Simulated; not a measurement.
# BeK4P2, HSE06: a self-consistent calculation at fixed positions

Program: an electronic-structure code (development build), plane waves with its own PAW datasets. The cell is a known structure type with other elements put in, at an estimated volume. It was generated, and needn't be a real material.

## Input

Lengths are in Å, energies in eV and positions fractional. Keys for the starting density, mixing and convergence are left out.

```yaml
crystal:
  lattice:
    - [2.838964, 4.91723, 0.0]
    - [-2.838964, 4.91723, 0.0]
    - [0.0, -3.27815, 8.595805]
  atoms:
    - { symbol: Be, position: [0.0, 0.0, 0.0] }
    - { symbol: K, position: [0.37615, 0.37615, 0.12845] }
    - { symbol: K, position: [0.62385, 0.62385, 0.87155] }
    - { symbol: P, position: [0.07985, 0.07985, 0.23955] }
    - { symbol: P, position: [0.92015, 0.92015, 0.76045] }
    - { symbol: K, position: [0.20833, 0.20833, 0.62499] }
    - { symbol: K, position: [0.79167, 0.79167, 0.37501] }
kpoints:
  mp_grid: { grid: [3, 3, 1], shift: [0, 0, 0] }
magnetization:
  spin_polarized: false
scf:
  occupations: { method: fermi_dirac }
hamiltonian:
  pseudopotentials: { kind: paw }
  xc: hse06
basis:
  ecutwfc: 420
```

## Result

The hybrid ran on the mesh above. Its free energy and density were then corrected to a 4×4×2 mesh, by adding the change that a PBE run showed between the two meshes.

- Free energy: -7762.6714 eV per cell, -1108.9531 eV per atom (its zero depends on the PAW datasets)
- Valence electrons: 48
- k-points at the start of the run: 4
- Spin: not polarised

Electrons near each atom are the smooth valence density's integral over a sphere (radii in Å: Be 1.31, K 1.40, P 1.39). The spheres may overlap, only waves up to 11 Å⁻¹ are summed, and the values aren't ionic charges.

| Atom | Electrons |
|---|---|
| Be 1 | 1.98 |
| K 2 | 7.83 |
| K 3 | 7.83 |
| P 4 | 4.40 |
| P 5 | 4.40 |
| K 6 | 7.83 |
| K 7 | 7.83 |

Long-wave Fourier components of the smooth valence density, as its integral over the cell times exp(-iG·r), in electrons:

| h k l | d, Å | Re | Im |
|---|---|---|---|
| 0 0 1 | 8.596 | 2.10 | 0.00 |
| 1 1 -1 | 4.830 | 1.56 | 0.00 |
| 0 1 0 | 4.830 | 1.56 | 0.00 |
| 1 0 0 | 4.830 | 1.56 | 0.00 |
| 0 1 -1 | 4.595 | -6.45 | 0.00 |
| 1 0 -1 | 4.595 | -6.45 | 0.00 |
| 1 1 0 | 4.595 | -6.45 | 0.00 |
| 0 0 2 | 4.298 | -6.34 | 0.00 |
| 0 1 1 | 3.910 | -7.74 | 0.00 |
| 1 0 1 | 3.910 | -7.74 | 0.00 |
| 1 1 -2 | 3.910 | -7.74 | 0.00 |
| 1 1 1 | 3.559 | 16.3 | 0.00 |
| 0 1 -2 | 3.559 | 16.3 | 0.00 |
| 1 0 -2 | 3.559 | 16.3 | 0.00 |

This state isn't known to be the ground state.
